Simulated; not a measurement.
# Th3Fe9, PBE: a self-consistent calculation at fixed positions

Program: an electronic-structure code (development build), plane waves with its own PAW datasets. The cell matches entry 2310249 of the Crystallography Open Database, at 1.028 times its volume per atom.

## Input

Lengths are in Å, energies in eV and positions fractional. Keys for the starting density, mixing and convergence are left out.

```yaml
crystal:
  lattice:
    - [5.229468, 0.0, 0.0]
    - [-2.614734, 4.528854, 0.0]
    - [0.0, -3.019233, 8.478581]
  atoms:
    - { symbol: Th, position: [0.0, 0.0, 0.0] }
    - { symbol: Fe, position: [0.331, 0.662, 0.993] }
    - { symbol: Fe, position: [0.669, 0.338, 0.007] }
    - { symbol: Th, position: [0.1414, 0.2828, 0.4242] }
    - { symbol: Th, position: [0.8586, 0.7172, 0.5758] }
    - { symbol: Fe, position: [0.605, 0.632, 0.237] }
    - { symbol: Fe, position: [0.605, 0.21, 0.237] }
    - { symbol: Fe, position: [0.027, 0.632, 0.237] }
    - { symbol: Fe, position: [0.395, 0.368, 0.763] }
    - { symbol: Fe, position: [0.973, 0.368, 0.763] }
    - { symbol: Fe, position: [0.395, 0.79, 0.763] }
    - { symbol: Fe, position: [0.5, 0.0, 0.5] }
kpoints:
  mp_grid: { grid: [4, 4, 2], shift: [0.0, 0.5, 0.0] }
magnetization:
  spin_polarized: false
scf:
  occupations: { method: fermi_dirac }
  lower_state_search: "off"
hamiltonian:
  pseudopotentials: { kind: paw }
  xc: pbe
basis:
  ecutwfc: 420
```

## Result

- Free energy: -80022.0469 eV per cell, -6668.5039 eV per atom (its zero depends on the PAW datasets)
- Energy extrapolated to zero smearing: -80021.6331 eV per cell
- Valence electrons: 180
- k-points at the start of the run: 12
- Spin: not polarised

Electrons near each atom are the smooth valence density's integral over a sphere (radii in Å: Th 1.40, Fe 1.40). The spheres may overlap, only waves up to 11 Å⁻¹ are summed, and the values aren't ionic charges.

| Atom | Electrons |
|---|---|
| Th 1 | 8.56 |
| Fe 2 | 15.88 |
| Fe 3 | 15.88 |
| Th 4 | 8.71 |
| Th 5 | 8.71 |
| Fe 6 | 16.03 |
| Fe 7 | 16.03 |
| Fe 8 | 16.03 |
| Fe 9 | 16.03 |
| Fe 10 | 16.03 |
| Fe 11 | 16.03 |
| Fe 12 | 15.55 |

Long-wave Fourier components of the smooth valence density, as its integral over the cell times exp(-iG·r), in electrons:

| h k l | d, Å | Re | Im |
|---|---|---|---|
| 0 0 1 | 8.479 | 14.7 | 0.00 |
| 0 1 -1 | 4.459 | -27.3 | 0.00 |
| 1 0 0 | 4.459 | -27.3 | 0.00 |
| 1 -1 0 | 4.459 | -27.3 | 0.00 |
| 0 1 0 | 4.266 | -26.4 | 0.00 |
| 1 0 -1 | 4.266 | -26.4 | 0.00 |
| 1 -1 1 | 4.266 | -26.4 | 0.00 |
| 0 0 2 | 4.239 | -24.9 | 0.00 |
| 1 0 1 | 3.689 | 22.4 | 0.00 |
| 1 -1 -1 | 3.689 | 22.4 | 0.00 |
| 0 1 -2 | 3.689 | 22.4 | 0.00 |
| 1 0 -2 | 3.383 | -13.7 | 0.00 |
| 1 -1 2 | 3.383 | -13.7 | 0.00 |
| 0 1 1 | 3.383 | -13.7 | 0.00 |

This state isn't known to be the ground state.
